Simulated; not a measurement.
# O6W2, PBE with spin-orbit coupling: a self-consistent calculation at fixed positions

Program: an electronic-structure code (development build), plane waves with its own PAW datasets. The cell is strained, with displaced atoms. It was generated, and needn't be a real material.

## Input

Lengths are in Å, energies in eV and positions fractional. Keys for the starting density, mixing and convergence are left out.

```yaml
crystal:
  lattice:
    - [5.58871645, -0.03872071, 0.05897938]
    - [-0.03872071, 5.52697327, -0.00667731]
    - [0.03974052, -0.00449919, 3.70772127]
  atoms:
    - { symbol: O, position: [0.25078149, 0.24536444, 0.46984322] }
    - { symbol: O, position: [0.75587473, 0.75096034, 0.5280643] }
    - { symbol: W, position: [0.24422364, 0.24400885, 0.92072626], spin: 1, spin_axis: [0.01072, -0.00121, 0.99994] }
    - { symbol: W, position: [0.75216916, 0.75238537, 0.07096852], spin: 1, spin_axis: [0.01072, -0.00121, 0.99994] }
    - { symbol: O, position: [0.99295205, 0.99601391, 0.00195988] }
    - { symbol: O, position: [0.50116936, 0.00701461, 0.0023248] }
    - { symbol: O, position: [0.50447726, 0.4982576, 0.99485355] }
    - { symbol: O, position: [0.00166097, 0.49522461, 0.00526089] }
kpoints:
  mp_grid: { grid: [3, 3, 5], shift: [0.0, 0.0, 0.0] }
magnetization:
  noncollinear: true
  spin_orbit: true
scf:
  occupations: { method: fermi_dirac }
hamiltonian:
  pseudopotentials: { kind: paw_fr }
  xc: pbe
basis:
  ecutwfc: 420
```

## Result

- Free energy: -24224.5278 eV per cell, -3028.0660 eV per atom (its zero depends on the PAW datasets)
- Energy extrapolated to zero smearing: -24224.5216 eV per cell
- Valence electrons: 64
- k-points at the start of the run: 45
- Spin: spinor wavefunctions, with every site's spin moment under 0.01 μB

Electrons near each atom are the smooth valence density's integral over a sphere (radii in Å: O 0.95, W 1.40). The spheres may overlap, only waves up to 11 Å⁻¹ are summed, and the values aren't ionic charges.

| Atom | Electrons |
|---|---|
| O 1 | 5.95 |
| O 2 | 5.93 |
| W 3 | 13.50 |
| W 4 | 13.49 |
| O 5 | 5.76 |
| O 6 | 5.68 |
| O 7 | 5.68 |
| O 8 | 5.69 |

Long-wave Fourier components of the smooth valence density, as its integral over the cell times exp(-iG·r), in electrons:

| h k l | d, Å | Re | Im |
|---|---|---|---|
| 1 0 0 | 5.587 | 0.69 | 0.40 |
| 0 1 0 | 5.527 | 0.73 | -0.32 |
| 1 -1 0 | 3.957 | 28.1 | -0.41 |
| 1 1 0 | 3.902 | -27.9 | 0.12 |
| 0 0 1 | 3.707 | 25.4 | 0.20 |
| 1 0 1 | 3.120 | 5.28 | 0.30 |
| 0 1 -1 | 3.082 | -4.85 | -0.06 |
| 0 1 1 | 3.075 | 5.21 | -0.17 |
| 1 0 -1 | 3.059 | -4.82 | 0.64 |
| 2 0 0 | 2.794 | -4.52 | 0.04 |
| 0 2 0 | 2.763 | -4.44 | -0.30 |
| 1 -1 1 | 2.728 | 3.04 | 0.72 |
| 1 1 1 | 2.706 | -2.67 | 0.06 |
| 1 -1 -1 | 2.683 | 2.91 | -0.31 |

This state isn't known to be the ground state.
